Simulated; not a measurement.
# HI6K2, a composed functional: a self-consistent calculation at fixed positions

Program: an electronic-structure code (development build), plane waves with its own PAW datasets. The cell is a known structure type with other elements put in, then strained and with its atoms displaced. It was generated, and needn't be a real material.

## Input

Lengths are in Å, energies in eV and positions fractional. Keys for the starting density, mixing and convergence are left out.

```yaml
crystal:
  lattice:
    - [0.044624, 5.693908, 5.579559]
    - [5.70912, -0.045779, 5.669963]
    - [5.686127, 5.761319, -0.022787]
  atoms:
    - { symbol: H, position: [0.993147, 0.990391, 0.01693] }
    - { symbol: I, position: [0.735229, 0.234358, 0.277176] }
    - { symbol: I, position: [0.239967, 0.770692, 0.209553] }
    - { symbol: I, position: [0.244032, 0.773041, 0.74178] }
    - { symbol: I, position: [0.745198, 0.259045, 0.758996] }
    - { symbol: I, position: [0.19378, 0.243364, 0.796704] }
    - { symbol: I, position: [0.762347, 0.738869, 0.2566] }
    - { symbol: K, position: [0.266047, 0.237864, 0.222183] }
    - { symbol: K, position: [0.797772, 0.739554, 0.720766] }
kpoints:
  mp_grid: { grid: [3, 3, 3], shift: [0.5, 0.0, 0.5] }
magnetization:
  spin_polarized: false
scf:
  occupations: { method: fermi_dirac }
  lower_state_search: "off"
hamiltonian:
  pseudopotentials: { kind: paw }
  xc:
    exchange: { pbe: { weight: 1.0, kappa: 0.986, mu: 0.2094 } }
    correlation: lda
basis:
  ecutwfc: 420
```

## Result

- Free energy: -48538.8660 eV per cell, -5393.2073 eV per atom (its zero depends on the PAW datasets)
- Energy extrapolated to zero smearing: -48538.6174 eV per cell
- Valence electrons: 121
- k-points at the start of the run: 14
- Spin: not polarised

Electrons near each atom are the smooth valence density's integral over a sphere (radii in Å: H 0.66, I 1.40, K 1.40). The spheres may overlap, only waves up to 11 Å⁻¹ are summed, and the values aren't ionic charges.

| Atom | Electrons |
|---|---|
| H 1 | 0.42 |
| I 2 | 15.02 |
| I 3 | 15.02 |
| I 4 | 15.02 |
| I 5 | 15.03 |
| I 6 | 15.01 |
| I 7 | 15.01 |
| K 8 | 7.78 |
| K 9 | 7.78 |

Long-wave Fourier components of the smooth valence density, as its integral over the cell times exp(-iG·r), in electrons:

| h k l | d, Å | Re | Im |
|---|---|---|---|
| 0 1 0 | 6.628 | 5.24 | -0.15 |
| 0 0 1 | 6.591 | 5.78 | -0.07 |
| 1 1 1 | 6.557 | 6.76 | 0.20 |
| 1 0 0 | 6.488 | 8.32 | 0.62 |
| 1 0 1 | 5.750 | 15.9 | -4.57 |
| 0 1 1 | 5.675 | 15.1 | -4.30 |
| 1 1 0 | 5.635 | 16.2 | -3.61 |
| 0 1 -1 | 4.065 | -11.1 | -1.15 |
| 1 1 2 | 4.047 | -11.2 | -2.43 |
| 1 -1 0 | 4.031 | -12.8 | -7.04 |
| 1 2 1 | 4.023 | -11.8 | -0.51 |
| 2 1 1 | 3.985 | -10.6 | -6.90 |
| 1 0 -1 | 3.975 | -10.2 | -15.8 |
| 1 -1 1 | 3.476 | -0.62 | -0.98 |

This state isn't known to be the ground state.
